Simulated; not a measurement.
# LaS2Na, a composed functional: a self-consistent calculation at fixed positions

Program: an electronic-structure code (development build), plane waves with its own PAW datasets. The cell is a known structure type with other elements put in, then strained and with its atoms displaced. It was generated, and needn't be a real material.

## Input

Lengths are in Å, energies in eV and positions fractional. Keys for the starting density, mixing and convergence are left out.

```yaml
crystal:
  lattice:
    - [2.178128, 3.713276, -0.008266]
    - [-1.973983, 3.595413, -0.047888]
    - [-0.001793, -2.490438, 6.86829]
  atoms:
    - { symbol: La, position: [0.967838, 0.942737, 0.949091] }
    - { symbol: S, position: [0.263051, 0.214548, 0.748302] }
    - { symbol: S, position: [0.682908, 0.724373, 0.200927] }
    - { symbol: Na, position: [0.504263, 0.478049, 0.508678] }
kpoints:
  mp_grid: { grid: [5, 5, 3], shift: [0.5, 0.5, 0.5] }
magnetization:
  spin_polarized: false
scf:
  occupations: { method: fermi_dirac }
  lower_state_search: "off"
hamiltonian:
  pseudopotentials: { kind: paw }
  xc: { exchange: r2scan, correlation: pbesol }
basis:
  ecutwfc: 500
```

## Result

- Free energy: -9590.9203 eV per cell, -2397.7301 eV per atom (its zero depends on the PAW datasets)
- Energy extrapolated to zero smearing: -9590.9203 eV per cell
- Valence electrons: 32
- k-points at the start of the run: 38
- Spin: not polarised

Electrons near each atom are the smooth valence density's integral over a sphere (radii in Å: La 1.40, S 1.32, Na 1.40). The spheres may overlap, only waves up to 11 Å⁻¹ are summed, and the values aren't ionic charges.

| Atom | Electrons |
|---|---|
| La 1 | 8.18 |
| S 2 | 5.51 |
| S 3 | 5.35 |
| Na 4 | 8.19 |

Long-wave Fourier components of the smooth valence density, as its integral over the cell times exp(-iG·r), in electrons:

| h k l | d, Å | Re | Im |
|---|---|---|---|
| 0 0 1 | 6.848 | 1.55 | 3.31 |
| 1 0 0 | 3.644 | -3.77 | 0.92 |
| 1 1 -1 | 3.603 | -1.46 | 0.20 |
| 1 0 -1 | 3.467 | 5.16 | -0.45 |
| 0 1 0 | 3.456 | -2.16 | 0.78 |
| 0 0 2 | 3.424 | 4.84 | 0.19 |
| 1 1 0 | 3.421 | 4.98 | 1.07 |
| 0 1 -1 | 3.356 | 5.19 | 1.32 |
| 1 0 1 | 3.014 | 14.9 | 3.09 |
| 1 1 -2 | 2.998 | 15.9 | 1.34 |
| 0 1 1 | 2.871 | 14.0 | 4.58 |
| 1 0 -2 | 2.735 | -3.59 | -1.91 |
| 0 1 -2 | 2.707 | -4.44 | -2.27 |
| 1 1 1 | 2.707 | -5.68 | 1.37 |

This state isn't known to be the ground state.
